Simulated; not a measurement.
# S4Fe2Rb2, PBE: a self-consistent calculation at fixed positions

Program: an electronic-structure code (development build), plane waves with its own PAW datasets. The cell is a crystal's, with a point defect. It was generated, and needn't be a real material.

## Input

Lengths are in Å, energies in eV and positions fractional. Keys for the starting density, mixing and convergence are left out.

```yaml
crystal:
  lattice:
    - [3.556729, 5.767277, 0.022871]
    - [3.56346, -5.771441, -0.008082]
    - [2.023552, -0.014595, -4.966092]
  atoms:
    - { symbol: S, position: [0.002805, 0.986396, 0.726066] }
    - { symbol: Fe, position: [0.993567, 0.003075, 0.28571] }
    - { symbol: Rb, position: [0.324796, 0.598465, 0.763323] }
    - { symbol: Rb, position: [0.653107, 0.377722, 0.229625] }
    - { symbol: S, position: [0.268609, 0.066743, 0.918428] }
    - { symbol: S, position: [0.930424, 0.725653, 0.598903] }
    - { symbol: Fe, position: [0.701308, 0.893228, 0.098924] }
    - { symbol: S, position: [0.060368, 0.316412, 0.403457] }
kpoints:
  mp_grid: { grid: [3, 3, 4], shift: [0.0, 0.0, 0.0] }
magnetization:
  spin_polarized: false
scf:
  occupations: { method: fermi_dirac }
  lower_state_search: "off"
hamiltonian:
  pseudopotentials: { kind: paw }
  xc: pbe
basis:
  ecutwfc: 420
```

## Result

- Free energy: -19101.4223 eV per cell, -2387.6778 eV per atom (its zero depends on the PAW datasets)
- Energy extrapolated to zero smearing: -19101.2213 eV per cell
- Valence electrons: 74
- k-points at the start of the run: 19
- Spin: not polarised

Electrons near each atom are the smooth valence density's integral over a sphere (radii in Å: S 1.32, Fe 1.40, Rb 1.40). The spheres may overlap, only waves up to 11 Å⁻¹ are summed, and the values aren't ionic charges.

| Atom | Electrons |
|---|---|
| S 1 | 5.90 |
| Fe 2 | 16.30 |
| Rb 3 | 7.48 |
| Rb 4 | 7.47 |
| S 5 | 5.39 |
| S 6 | 5.81 |
| Fe 7 | 15.39 |
| S 8 | 5.34 |

Long-wave Fourier components of the smooth valence density, as its integral over the cell times exp(-iG·r), in electrons:

| h k l | d, Å | Re | Im |
|---|---|---|---|
| 1 -1 0 | 5.769 | 24.7 | 9.57 |
| 1 0 0 | 5.731 | 16.0 | 9.21 |
| 0 1 0 | 5.726 | 21.3 | 6.58 |
| 0 0 1 | 4.970 | 5.57 | -15.3 |
| 0 1 1 | 4.569 | 2.23 | -8.65 |
| 1 0 1 | 4.554 | 4.34 | 0.32 |
| 1 -1 -1 | 3.776 | -2.84 | 16.7 |
| 1 -1 1 | 3.756 | 3.81 | -4.38 |
| 1 1 1 | 3.399 | -9.02 | -1.09 |
| 2 -1 0 | 3.324 | 11.4 | 2.43 |
| 1 -2 0 | 3.322 | 28.4 | 1.79 |
| 1 1 0 | 3.300 | 8.29 | 6.44 |
| 1 0 -1 | 3.268 | -26.4 | 13.1 |
| 0 1 -1 | 3.261 | 12.2 | 17.7 |

This state isn't known to be the ground state.
